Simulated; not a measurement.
# Th6Ge4, HSE06: a self-consistent calculation at fixed positions

Program: an electronic-structure code (development build), plane waves with its own PAW datasets. The cell matches entry 1539178 of the Crystallography Open Database, at 1.025 times its volume per atom.

## Input

Lengths are in Å, energies in eV and positions fractional. Keys for the starting density, mixing and convergence are left out.

```yaml
crystal:
  lattice:
    - [8.016694, 0.0, 0.0]
    - [0.0, 8.016694, 0.0]
    - [0.0, 0.0, 4.228652]
  atoms:
    - { symbol: Th, position: [0.0, 0.0, 0.0] }
    - { symbol: Th, position: [0.5, 0.5, 0.0] }
    - { symbol: Th, position: [0.18, 0.68, 0.5] }
    - { symbol: Th, position: [0.32, 0.18, 0.5] }
    - { symbol: Th, position: [0.82, 0.32, 0.5] }
    - { symbol: Th, position: [0.68, 0.82, 0.5] }
    - { symbol: Ge, position: [0.39, 0.89, 0.0] }
    - { symbol: Ge, position: [0.11, 0.39, 0.0] }
    - { symbol: Ge, position: [0.61, 0.11, 0.0] }
    - { symbol: Ge, position: [0.89, 0.61, 0.0] }
kpoints:
  mp_grid: { grid: [1, 1, 3], shift: [0, 0, 0] }
magnetization:
  spin_polarized: false
scf:
  occupations: { method: gaussian, width: 0.1838 }
hamiltonian:
  pseudopotentials: { kind: paw }
  xc: hse06
basis:
  ecutwfc: 420
```

## Result

The hybrid ran on the mesh above. Its free energy and density were then corrected to a 3×3×4 mesh, by adding the change that a PBE run showed between the two meshes.

- Free energy: -96607.0700 eV per cell, -9660.7070 eV per atom (its zero depends on the PAW datasets)
- Valence electrons: 128
- k-points at the start of the run: 2
- Spin: not polarised

Electrons near each atom are the smooth valence density's integral over a sphere (radii in Å: Th 1.40, Ge 1.40). The spheres may overlap, only waves up to 11 Å⁻¹ are summed, and the values aren't ionic charges.

| Atom | Electrons |
|---|---|
| Th 1 | 8.55 |
| Th 2 | 8.55 |
| Th 3 | 8.47 |
| Th 4 | 8.47 |
| Th 5 | 8.47 |
| Th 6 | 8.47 |
| Ge 7 | 13.11 |
| Ge 8 | 13.11 |
| Ge 9 | 13.11 |
| Ge 10 | 13.11 |

Long-wave Fourier components of the smooth valence density, as its integral over the cell times exp(-iG·r), in electrons:

| h k l | d, Å | Re | Im |
|---|---|---|---|
| 1 1 0 | 5.669 | -18.7 | 0.00 |
| 1 -1 0 | 5.669 | -18.7 | 0.00 |
| 0 0 1 | 4.229 | 32.8 | 0.00 |
| 0 2 0 | 4.008 | 5.06 | 0.00 |
| 2 0 0 | 4.008 | 5.06 | 0.00 |
| 1 2 0 | 3.585 | 12.4 | 0.00 |
| 1 -2 0 | 3.585 | -12.4 | 0.00 |
| 2 1 0 | 3.585 | -12.4 | 0.00 |
| 2 -1 0 | 3.585 | 12.4 | 0.00 |
| 1 1 1 | 3.389 | -11.8 | 0.00 |
| 1 1 -1 | 3.389 | -11.8 | 0.00 |
| 1 -1 1 | 3.389 | -11.8 | 0.00 |
| 1 -1 -1 | 3.389 | -11.8 | 0.00 |
| 0 2 1 | 2.909 | 22.7 | 0.00 |

This state isn't known to be the ground state.
